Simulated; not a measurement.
# Pb2W2O8N, PBE: a self-consistent calculation at fixed positions

Program: an electronic-structure code (development build), plane waves with its own PAW datasets. The cell is a crystal's, with a point defect. It was generated, and needn't be a real material.

## Input

Lengths are in Å, energies in eV and positions fractional. Keys for the starting density, mixing and convergence are left out.

```yaml
crystal:
  lattice:
    - [0.100785, 5.510226, 0.020015]
    - [5.708519, 0.100785, 0.065099]
    - [2.832463, 2.78331, -6.128361]
  atoms:
    - { symbol: Pb, position: [0.87926, 0.627991, 0.739388] }
    - { symbol: Pb, position: [0.133235, 0.369165, 0.252033] }
    - { symbol: W, position: [0.371874, 0.124168, 0.745747] }
    - { symbol: W, position: [0.629667, 0.867671, 0.244124] }
    - { symbol: O, position: [0.153189, 0.273806, 0.919376] }
    - { symbol: O, position: [0.78068, 0.938584, 0.416788] }
    - { symbol: O, position: [0.438454, 0.803987, 0.917189] }
    - { symbol: O, position: [0.300378, 0.644077, 0.419162] }
    - { symbol: O, position: [0.849759, 0.720119, 0.082889] }
    - { symbol: O, position: [0.230329, 0.067652, 0.579038] }
    - { symbol: O, position: [0.572161, 0.195364, 0.085635] }
    - { symbol: O, position: [0.697303, 0.352521, 0.575882] }
    - { symbol: "N", position: [0.628449, 0.298306, 0.295538] }
kpoints:
  mp_grid: { grid: [4, 4, 3], shift: [0.0, 0.0, 0.0] }
magnetization:
  spin_polarized: false
scf:
  occupations: { method: fermi_dirac }
  lower_state_search: "off"
hamiltonian:
  pseudopotentials: { kind: paw }
  xc: pbe
basis:
  ecutwfc: 420
```

## Result

- Free energy: -49500.7967 eV per cell, -3807.7536 eV per atom (its zero depends on the PAW datasets)
- Energy extrapolated to zero smearing: -49500.7156 eV per cell
- Valence electrons: 109
- k-points at the start of the run: 26
- Spin: not polarised

Electrons near each atom are the smooth valence density's integral over a sphere (radii in Å: Pb 1.40, W 1.40, O 0.95, N 1.02). The spheres may overlap, only waves up to 11 Å⁻¹ are summed, and the values aren't ionic charges.

| Atom | Electrons |
|---|---|
| Pb 1 | 11.72 |
| Pb 2 | 11.76 |
| W 3 | 13.29 |
| W 4 | 13.24 |
| O 5 | 5.67 |
| O 6 | 5.61 |
| O 7 | 5.63 |
| O 8 | 5.62 |
| O 9 | 5.71 |
| O 10 | 5.71 |
| O 11 | 5.62 |
| O 12 | 5.61 |
| N 13 | 4.33 |

Long-wave Fourier components of the smooth valence density, as its integral over the cell times exp(-iG·r), in electrons:

| h k l | d, Å | Re | Im |
|---|---|---|---|
| 0 0 1 | 6.170 | -2.35 | -4.84 |
| 0 1 0 | 5.224 | 3.77 | -4.20 |
| 0 1 1 | 5.133 | 1.66 | 3.21 |
| 1 0 0 | 5.042 | -7.95 | 2.69 |
| 1 0 1 | 5.017 | 8.59 | 2.51 |
| 1 1 1 | 4.035 | 1.17 | -4.79 |
| 1 -1 0 | 3.893 | -0.35 | -3.35 |
| 1 1 0 | 3.410 | -30.7 | 1.82 |
| 0 1 -1 | 3.373 | -2.10 | -0.07 |
| 1 1 2 | 3.345 | 29.5 | 2.05 |
| 1 -1 1 | 3.309 | 30.8 | 2.63 |
| 1 0 -1 | 3.306 | -9.25 | -2.82 |
| 0 1 2 | 3.301 | -2.97 | 1.88 |
| 1 0 2 | 3.285 | 8.37 | -2.96 |

This state isn't known to be the ground state.
